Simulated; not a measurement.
# PbTlS2Hg, r2SCANh: a self-consistent calculation at fixed positions

Program: an electronic-structure code (development build), plane waves with its own PAW datasets. The cell is a crystal's, with a point defect. It was generated, and needn't be a real material.

## Input

Lengths are in Å, energies in eV and positions fractional. Keys for the starting density, mixing and convergence are left out.

```yaml
crystal:
  lattice:
    - [2.032934, 3.530516, 0.001328]
    - [-2.03296, 3.530531, 0.002738]
    - [-0.002634, 0.004385, 7.612985]
  atoms:
    - { symbol: Pb, position: [0.035522, 0.990487, 0.995326] }
    - { symbol: Tl, position: [0.028911, 0.983925, 0.4834] }
    - { symbol: S, position: [0.331906, 0.338746, 0.239539] }
    - { symbol: S, position: [0.636867, 0.69293, 0.762931] }
    - { symbol: Hg, position: [0.298063, 0.336875, 0.810305] }
kpoints:
  mp_grid: { grid: [3, 3, 1], shift: [0, 0, 0] }
magnetization:
  spin_polarized: false
scf:
  occupations: { method: gaussian, width: 0.0391 }
hamiltonian:
  pseudopotentials: { kind: paw }
  xc: r2scanh
basis:
  ecutwfc: 500
```

## Result

The hybrid ran on the mesh above. Its free energy and density were then corrected to a 5×5×3 mesh, by adding the change that an r2SCAN run showed between the two meshes.

- Free energy: -39013.2242 eV per cell, -7802.6448 eV per atom (its zero depends on the PAW datasets)
- Valence electrons: 59
- k-points at the start of the run: 5
- Spin: not polarised

Electrons near each atom are the smooth valence density's integral over a sphere (radii in Å: Pb 1.40, Tl 1.40, S 1.32, Hg 1.40). The spheres may overlap, only waves up to 11 Å⁻¹ are summed, and the values aren't ionic charges.

| Atom | Electrons |
|---|---|
| Pb 1 | 12.15 |
| Tl 2 | 11.25 |
| S 3 | 5.21 |
| S 4 | 5.70 |
| Hg 5 | 19.14 |

Long-wave Fourier components of the smooth valence density, as its integral over the cell times exp(-iG·r), in electrons:

| h k l | d, Å | Re | Im |
|---|---|---|---|
| 0 0 1 | 7.613 | 8.47 | 16.1 |
| 0 0 2 | 3.807 | -0.34 | 12.5 |
| 1 1 0 | 3.530 | 4.08 | 8.53 |
| 0 1 0 | 3.523 | 6.44 | -10.4 |
| 1 0 0 | 3.523 | 8.40 | -17.1 |
| 1 1 1 | 3.204 | -6.96 | -5.63 |
| 1 1 -1 | 3.201 | 1.08 | 11.5 |
| 0 1 1 | 3.199 | 3.15 | -10.7 |
| 1 0 -1 | 3.198 | -8.01 | -0.51 |
| 1 0 1 | 3.198 | 5.65 | -9.65 |
| 0 1 -1 | 3.196 | -7.40 | 1.88 |
| 1 1 2 | 2.590 | 14.1 | -10.8 |
| 0 1 2 | 2.587 | 23.5 | 5.15 |
| 1 1 -2 | 2.587 | 23.9 | -3.87 |

This state isn't known to be the ground state.
